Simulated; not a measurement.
# K2Au2S2, r2SCAN: a self-consistent calculation at fixed positions

Program: an electronic-structure code (development build), plane waves with its own PAW datasets. The cell is a known structure type with other elements put in, at an estimated volume, with no exact symmetry. It was generated, and needn't be a real material.

## Input

Lengths are in Å, energies in eV and positions fractional. Keys for the starting density, mixing and convergence are left out.

```yaml
crystal:
  lattice:
    - [3.05140043, 3.79839814, 0.08227972]
    - [2.99689578, -3.75462778, 0.02410253]
    - [-0.11002714, -0.04832056, -6.40874619]
  atoms:
    - { symbol: K, position: [0.36473, 0.649231, 0.754974] }
    - { symbol: K, position: [0.636747, 0.424559, 0.245136] }
    - { symbol: Au, position: [0.991056, 0.961556, 0.995331] }
    - { symbol: Au, position: [0.024909, 0.013977, 0.502294] }
    - { symbol: S, position: [0.821221, 0.206956, 0.751306] }
    - { symbol: S, position: [0.216349, 0.808904, 0.258062] }
kpoints:
  mp_grid: { grid: [4, 4, 3], shift: [0.0, 0.5, 0.0] }
magnetization:
  spin_polarized: false
scf:
  occupations: { method: fermi_dirac, width: 0.0378 }
  lower_state_search: "off"
hamiltonian:
  pseudopotentials: { kind: paw }
  xc: r2scan
basis:
  ecutwfc: 500
```

## Result

- Free energy: -31228.0919 eV per cell, -5204.6820 eV per atom (its zero depends on the PAW datasets)
- Energy extrapolated to zero smearing: -31228.0919 eV per cell
- Valence electrons: 68
- k-points at the start of the run: 24
- Spin: not polarised

Electrons near each atom are the smooth valence density's integral over a sphere (radii in Å: K 1.40, Au 1.40, S 1.32). The spheres may overlap, only waves up to 11 Å⁻¹ are summed, and the values aren't ionic charges.

| Atom | Electrons |
|---|---|
| K 1 | 7.89 |
| K 2 | 7.87 |
| Au 3 | 18.20 |
| Au 4 | 18.21 |
| S 5 | 5.70 |
| S 6 | 5.77 |

Long-wave Fourier components of the smooth valence density, as the integral over the cell of the density times exp(-iG·r), in electrons:

| h k l | d, Å | Re | Im |
|---|---|---|---|
| 0 0 1 | 6.405 | 0.24 | 0.75 |
| 1 0 0 | 4.752 | 24.7 | -1.84 |
| 0 1 0 | 4.687 | 23.1 | 4.58 |
| 1 0 -1 | 3.885 | -2.32 | 1.81 |
| 0 1 -1 | 3.815 | 0.07 | 2.39 |
| 1 -1 0 | 3.776 | 21.6 | -3.08 |
| 1 0 1 | 3.751 | 2.15 | 4.52 |
| 0 1 1 | 3.751 | -1.50 | 6.44 |
| 1 -1 -1 | 3.274 | 14.0 | 0.30 |
| 1 -1 1 | 3.232 | -13.9 | -3.00 |
| 0 0 2 | 3.203 | 8.05 | 0.74 |
| 1 1 0 | 3.023 | 37.4 | -2.56 |
| 1 1 -1 | 2.771 | 1.37 | 4.95 |
| 1 0 -2 | 2.702 | 25.2 | -1.33 |

This state isn't known to be the ground state.
